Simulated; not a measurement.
# CoBr, HSE06: a self-consistent calculation at fixed positions

Program: an electronic-structure code (development build), plane waves with its own PAW datasets. The cell is a known structure type with other elements put in, at an estimated volume. It was generated, and needn't be a real material.

## Input

Lengths are in Å, energies in eV and positions fractional. Keys for the starting density, mixing and convergence are left out.

```yaml
crystal:
  lattice:
    - [0.0, 2.874947, 2.874947]
    - [2.874947, 0.0, 2.874947]
    - [2.874947, 2.874947, 0.0]
  atoms:
    - { symbol: Co, position: [0.0, 0.0, 0.0], spin: 3.0 }
    - { symbol: Br, position: [0.5, 0.5, 0.5] }
kpoints:
  mp_grid: { grid: [5, 5, 5], shift: [0, 0, 0] }
magnetization:
  spin_polarized: true
scf:
  occupations: { method: fermi_dirac, width: 0.0543 }
hamiltonian:
  pseudopotentials: { kind: paw }
  xc: hse06
basis:
  ecutwfc: 420
```

## Result

- Free energy: -7909.7493 eV per cell, -3954.8746 eV per atom (its zero depends on the PAW datasets)
- Energy extrapolated to zero smearing: -7909.7493 eV per cell
- Valence electrons: 24
- k-points at the start of the run: 10
- Spin: collinear
- Total spin moment of the cell: about 2.0 μB

Electrons near each atom are the smooth valence density's integral over a sphere (radii in Å: Co 1.39, Br 1.40). The spheres may overlap, only waves up to 11 Å⁻¹ are summed, and the values aren't ionic charges. The spin moments are the program's own, from other spheres that don't overlap.

| Atom | Electrons | Spin moment, μB |
|---|---|---|
| Co 1 | 15.87 | 1.95 |
| Br 2 | 6.02 | 0.03 |

Long-wave Fourier components of the smooth valence density, as its integral over the cell times exp(-iG·r), in electrons:

| h k l | d, Å | Re | Im |
|---|---|---|---|
| 0 0 1 | 3.320 | 9.83 | 0.00 |
| 0 1 0 | 3.320 | 9.83 | 0.00 |
| 1 0 0 | 3.320 | 9.83 | 0.00 |
| 1 1 1 | 3.320 | 9.83 | 0.00 |
| 0 1 1 | 2.875 | 14.9 | 0.00 |
| 1 0 1 | 2.875 | 14.9 | 0.00 |
| 1 1 0 | 2.875 | 14.9 | 0.00 |
| 1 2 1 | 2.033 | 10.7 | 0.00 |
| 2 1 1 | 2.033 | 10.7 | 0.00 |
| 0 1 -1 | 2.033 | 10.7 | 0.00 |
| 1 0 -1 | 2.033 | 10.7 | 0.00 |
| 1 1 2 | 2.033 | 10.7 | 0.00 |
| 1 -1 0 | 2.033 | 10.7 | 0.00 |
| 0 1 2 | 1.734 | 8.37 | 0.00 |

This state isn't known to be the ground state.
